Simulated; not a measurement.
# Ba2S6Ta2, PBE: a self-consistent calculation at fixed positions

Program: an electronic-structure code (development build), plane waves with its own PAW datasets. The cell is a slab in vacuum. It was generated, and needn't be a real material.

## Input

Lengths are in Å, energies in eV and positions fractional. Keys for the starting density, mixing and convergence are left out.

```yaml
crystal:
  lattice:
    - [7.02541, 0.0, 0.0]
    - [-3.668856, 5.668443, 0.0]
    - [0.0, 0.0, 15.739888]
  atoms:
    - { symbol: Ba, position: [0.356607, 0.682312, 0.230763] }
    - { symbol: Ba, position: [0.646064, 0.31328, 0.043967] }
    - { symbol: S, position: [0.189759, 0.323809, 0.054178] }
    - { symbol: S, position: [0.824526, 0.155432, 0.233136] }
    - { symbol: S, position: [0.647347, 0.827547, 0.03669] }
    - { symbol: S, position: [0.838628, 0.647273, 0.237347] }
    - { symbol: S, position: [0.155284, 0.803806, 0.037763] }
    - { symbol: S, position: [0.332954, 0.169263, 0.225103] }
    - { symbol: Ta, position: [0.041431, 0.98259, 0.327165] }
    - { symbol: Ta, position: [0.012999, 0.995483, 0.137598] }
kpoints:
  mp_grid: { grid: [3, 3, 1], shift: [0.5, 0.0, 0.0] }
magnetization:
  spin_polarized: false
scf:
  occupations: { method: fermi_dirac }
  lower_state_search: "off"
hamiltonian:
  pseudopotentials: { kind: paw }
  xc: pbe
basis:
  ecutwfc: 420
```

## Result

- Free energy: -37182.9475 eV per cell, -3718.2947 eV per atom (its zero depends on the PAW datasets)
- Energy extrapolated to zero smearing: -37182.7881 eV per cell
- Valence electrons: 82
- k-points at the start of the run: 5
- Spin: not polarised

Electrons near each atom are the smooth valence density's integral over a sphere (radii in Å: Ba 1.40, S 1.32, Ta 1.40). The spheres may overlap, only waves up to 11 Å⁻¹ are summed, and the values aren't ionic charges.

| Atom | Electrons |
|---|---|
| Ba 1 | 7.32 |
| Ba 2 | 7.30 |
| S 3 | 5.34 |
| S 4 | 5.26 |
| S 5 | 5.14 |
| S 6 | 5.39 |
| S 7 | 5.20 |
| S 8 | 5.52 |
| Ta 9 | 11.07 |
| Ta 10 | 11.27 |

Long-wave Fourier components of the smooth valence density, as its integral over the cell times exp(-iG·r), in electrons:

| h k l | d, Å | Re | Im |
|---|---|---|---|
| 0 0 1 | 15.740 | 31.6 | -54.8 |
| 0 0 2 | 7.870 | -11.1 | -20.3 |
| 1 -1 0 | 6.045 | 17.9 | -5.06 |
| 1 0 0 | 5.898 | 16.0 | -3.97 |
| 0 1 0 | 5.668 | 19.1 | 1.70 |
| 1 -1 1 | 5.643 | -1.62 | -15.3 |
| 1 -1 -1 | 5.643 | 3.99 | 14.4 |
| 1 0 1 | 5.523 | -4.92 | -13.2 |
| 1 0 -1 | 5.523 | 3.16 | 15.0 |
| 0 1 1 | 5.333 | 3.14 | -16.9 |
| 0 1 -1 | 5.333 | -0.55 | 13.8 |
| 0 0 3 | 5.247 | 8.52 | 0.45 |
| 1 -1 2 | 4.794 | -4.78 | -2.72 |
| 1 -1 -2 | 4.794 | -8.06 | 0.92 |

This state isn't known to be the ground state.
